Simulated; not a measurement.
# O2SbCs, a composed functional: a self-consistent calculation at fixed positions

Program: an electronic-structure code (development build), plane waves with its own PAW datasets. The cell is a known structure type with other elements put in, then strained and with its atoms displaced. It was generated, and needn't be a real material.

## Input

Lengths are in Å, energies in eV and positions fractional. Keys for the starting density, mixing and convergence are left out.

```yaml
crystal:
  lattice:
    - [1.978392, 3.441509, -0.021538]
    - [-1.985185, 3.445431, -0.014267]
    - [-0.010498, -2.331931, 6.845366]
  atoms:
    - { symbol: O, position: [0.309271, 0.268184, 0.741443] }
    - { symbol: O, position: [0.702253, 0.79391, 0.286493] }
    - { symbol: Sb, position: [0.57734, 0.388242, 0.460923] }
    - { symbol: Cs, position: [0.054455, 0.962673, 0.957785] }
kpoints:
  mp_grid: { grid: [5, 5, 3], shift: [0.0, 0.5, 0.0] }
magnetization:
  spin_polarized: false
scf:
  occupations: { method: fermi_dirac, width: 0.1264 }
  lower_state_search: "off"
hamiltonian:
  pseudopotentials: { kind: paw }
  xc: { exchange: { rpw86: 0.42, slater: 0.58 }, correlation: pbe }
basis:
  ecutwfc: 420
```

## Result

- Free energy: -13060.5908 eV per cell, -3265.1477 eV per atom (its zero depends on the PAW datasets)
- Energy extrapolated to zero smearing: -13060.5867 eV per cell
- Valence electrons: 36
- k-points at the start of the run: 38
- Spin: not polarised

Electrons near each atom are the smooth valence density's integral over a sphere (radii in Å: O 0.95, Sb 1.40, Cs 1.40). The spheres may overlap, only waves up to 11 Å⁻¹ are summed, and the values aren't ionic charges.

| Atom | Electrons |
|---|---|
| O 1 | 5.38 |
| O 2 | 5.42 |
| Sb 3 | 12.62 |
| Cs 4 | 6.72 |

Long-wave Fourier components of the smooth valence density, as the integral over the cell of the density times exp(-iG·r), in electrons:

| h k l | d, Å | Re | Im |
|---|---|---|---|
| 0 0 1 | 6.833 | -7.46 | -1.10 |
| 0 0 2 | 3.417 | 2.60 | 7.96 |
| 1 1 -1 | 3.402 | -2.36 | -1.61 |
| 0 1 0 | 3.390 | -2.87 | -5.38 |
| 1 0 0 | 3.381 | -8.08 | 3.27 |
| 1 0 -1 | 3.263 | 1.49 | -8.58 |
| 0 1 -1 | 3.262 | 2.51 | 4.98 |
| 1 1 0 | 3.254 | 3.65 | 3.66 |
| 1 1 -2 | 2.872 | 17.7 | -4.35 |
| 0 1 1 | 2.853 | 15.4 | 5.67 |
| 1 0 1 | 2.841 | 19.1 | -3.23 |
| 1 0 -2 | 2.643 | 1.63 | 5.53 |
| 0 1 -2 | 2.637 | -4.00 | -2.29 |
| 1 1 1 | 2.623 | -5.73 | -2.88 |

This state isn't known to be the ground state.
